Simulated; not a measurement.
# CoKF3, PBE with spin-orbit coupling: a self-consistent calculation at fixed positions

Program: an electronic-structure code (development build), plane waves with its own PAW datasets. The cell is a known structure type with other elements put in, then strained and with its atoms displaced. It was generated, and needn't be a real material.

## Input

Lengths are in Å, energies in eV and positions fractional. Keys for the starting density, mixing and convergence are left out.

```yaml
crystal:
  lattice:
    - [4.085509, -0.001485, 0.000339]
    - [-0.001485, 4.085367, 0.002941]
    - [0.000339, 0.002941, 4.089438]
  atoms:
    - { symbol: Co, position: [0.0815, 0.028017, 0.075835], spin: 3, spin_axis: [-0.83651, 0.06706, -0.54384] }
    - { symbol: K, position: [0.535965, 0.563831, 0.508127] }
    - { symbol: F, position: [0.465204, 0.022639, 0.062846] }
    - { symbol: F, position: [0.013217, 0.547741, 0.997916] }
    - { symbol: F, position: [0.998712, 0.010005, 0.514444] }
kpoints:
  mp_grid: { grid: [5, 5, 5], shift: [0.0, 0.5, 0.0] }
magnetization:
  noncollinear: true
  spin_orbit: true
scf:
  occupations: { method: fermi_dirac }
hamiltonian:
  pseudopotentials: { kind: paw_fr }
  xc: pbe
basis:
  ecutwfc: 420
```

## Result

- Free energy: -9089.9437 eV per cell, -1817.9887 eV per atom (its zero depends on the PAW datasets)
- Energy extrapolated to zero smearing: -9089.9054 eV per cell
- Valence electrons: 47
- k-points at the start of the run: 125
- Spin: spinor wavefunctions
- Total spin moment of the cell: about (-2.9, -0.2, 0.6) μB

Electrons near each atom are the smooth valence density's integral over a sphere (radii in Å: Co 1.39, K 1.40, F 0.96). The spheres may overlap, only waves up to 11 Å⁻¹ are summed, and the values aren't ionic charges. The spin moments are the program's own, under a smooth weight round each atom that overlaps its neighbours', so an atom can show some of a neighbour's spin and they needn't add up to the total.

| Atom | Electrons | Spin moment (x, y, z), μB |
|---|---|---|
| Co 1 | 17.97 | -2.45, -0.20, 0.48 |
| K 2 | 7.85 | 0.00, 0.00, 0.00 |
| F 3 | 6.94 | -0.55, -0.05, 0.11 |
| F 4 | 6.72 | -0.21, -0.02, 0.04 |
| F 5 | 6.75 | -0.28, -0.02, 0.06 |

Long-wave Fourier components of the smooth valence density, as its integral over the cell times exp(-iG·r), in electrons:

| h k l | d, Å | Re | Im |
|---|---|---|---|
| 0 0 1 | 4.089 | 11.9 | -7.85 |
| 1 0 0 | 4.085 | 12.5 | -7.28 |
| 0 1 0 | 4.085 | 14.4 | 0.60 |
| 0 1 1 | 2.892 | 8.17 | -9.96 |
| 1 0 1 | 2.890 | 6.10 | -10.6 |
| 1 0 -1 | 2.890 | 12.6 | -5.47 |
| 1 -1 0 | 2.890 | 11.4 | -5.89 |
| 0 1 -1 | 2.888 | 10.9 | 4.83 |
| 1 1 0 | 2.888 | 8.39 | -9.34 |
| 1 -1 -1 | 2.361 | -5.58 | -4.29 |
| 1 1 1 | 2.360 | -12.2 | -3.78 |
| 1 -1 1 | 2.359 | -10.3 | -9.25 |
| 1 1 -1 | 2.358 | -5.74 | -0.69 |
| 0 0 2 | 2.045 | 19.7 | -11.8 |

This state isn't known to be the ground state.
